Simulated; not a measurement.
# TmF2, r2SCAN +U with spin-orbit coupling: a self-consistent calculation at fixed positions

Program: an electronic-structure code (development build), plane waves with its own PAW datasets. The cell is a known structure type with other elements put in, at an estimated volume, with no exact symmetry. It was generated, and needn't be a real material.

## Input

Lengths are in Å, energies in eV and positions fractional. Keys for the starting density, mixing and convergence are left out.

```yaml
crystal:
  lattice:
    - [0.0, 2.81865267, 2.81865267]
    - [2.81865267, 0.0, 2.81865267]
    - [2.81865267, 2.81865267, 0.0]
  atoms:
    - { symbol: Tm, position: [0.000276603, 0.998210881, 0.989402831] }
    - { symbol: F, position: [0.243521331, 0.252960716, 0.261605282] }
    - { symbol: F, position: [0.74034651, 0.758021782, 0.749136365] }
kpoints:
  mp_grid: { grid: [6, 6, 6], shift: [0.0, 0.0, 0.0] }
magnetization:
  noncollinear: true
  spin_orbit: true
scf:
  occupations: { method: gaussian, width: 0.0201 }
hamiltonian:
  pseudopotentials: { kind: paw_fr }
  xc: r2scan
  hubbard:
    projectors: all-electron-ortho-atomic
    sites: [{ species: Tm, l: f, u: 5.24, j: 0.49 }]
basis:
  ecutwfc: 500
```

## Result

- Free energy: -14523.5046 eV per cell, -4841.1682 eV per atom (its zero depends on the PAW datasets)
- Energy extrapolated to zero smearing: -14523.4999 eV per cell
- Valence electrons: 37
- k-points at the start of the run: 112
- Spin: spinor wavefunctions, with every site's spin moment under 0.01 μB

Electrons near each atom are the smooth valence density's integral over a sphere (radii in Å: Tm 1.40, F 0.96). The spheres may overlap, only waves up to 11 Å⁻¹ are summed, and the values aren't ionic charges.

| Atom | Electrons |
|---|---|
| Tm 1 | 20.78 |
| F 2 | 6.75 |
| F 3 | 6.75 |

Eigenvalues of the Hubbard occupation matrices (spin and orbital together):

- Tm 1 4f: 0.43 0.43 1.00 1.00 1.00 1.00 1.00 1.00 1.00 1.00 1.00 1.00 1.00 1.00

Long-wave Fourier components of the smooth valence density, as its integral over the cell times exp(-iG·r), in electrons:

| h k l | d, Å | Re | Im |
|---|---|---|---|
| 0 1 0 | 3.255 | 16.8 | 0.18 |
| 1 0 0 | 3.255 | 16.5 | -0.03 |
| 0 0 1 | 3.255 | 16.1 | 1.12 |
| 1 1 1 | 3.255 | 16.9 | 1.25 |
| 0 1 1 | 2.819 | 4.64 | 1.93 |
| 1 0 1 | 2.819 | 4.64 | 0.81 |
| 1 1 0 | 2.819 | 4.66 | -0.03 |
| 0 1 -1 | 1.993 | 19.7 | -0.66 |
| 1 0 -1 | 1.993 | 19.7 | -0.12 |
| 1 1 2 | 1.993 | 19.6 | 1.26 |
| 1 2 1 | 1.993 | 19.7 | 0.61 |
| 1 -1 0 | 1.993 | 19.7 | 0.53 |
| 2 1 1 | 1.993 | 19.7 | 1.14 |
| 0 2 1 | 1.700 | 9.85 | 0.86 |

A later search on this cell and these settings reached a lower state, so the state above isn't the ground state. An open f shell has many self-consistent states, and a run often ends in a higher one.
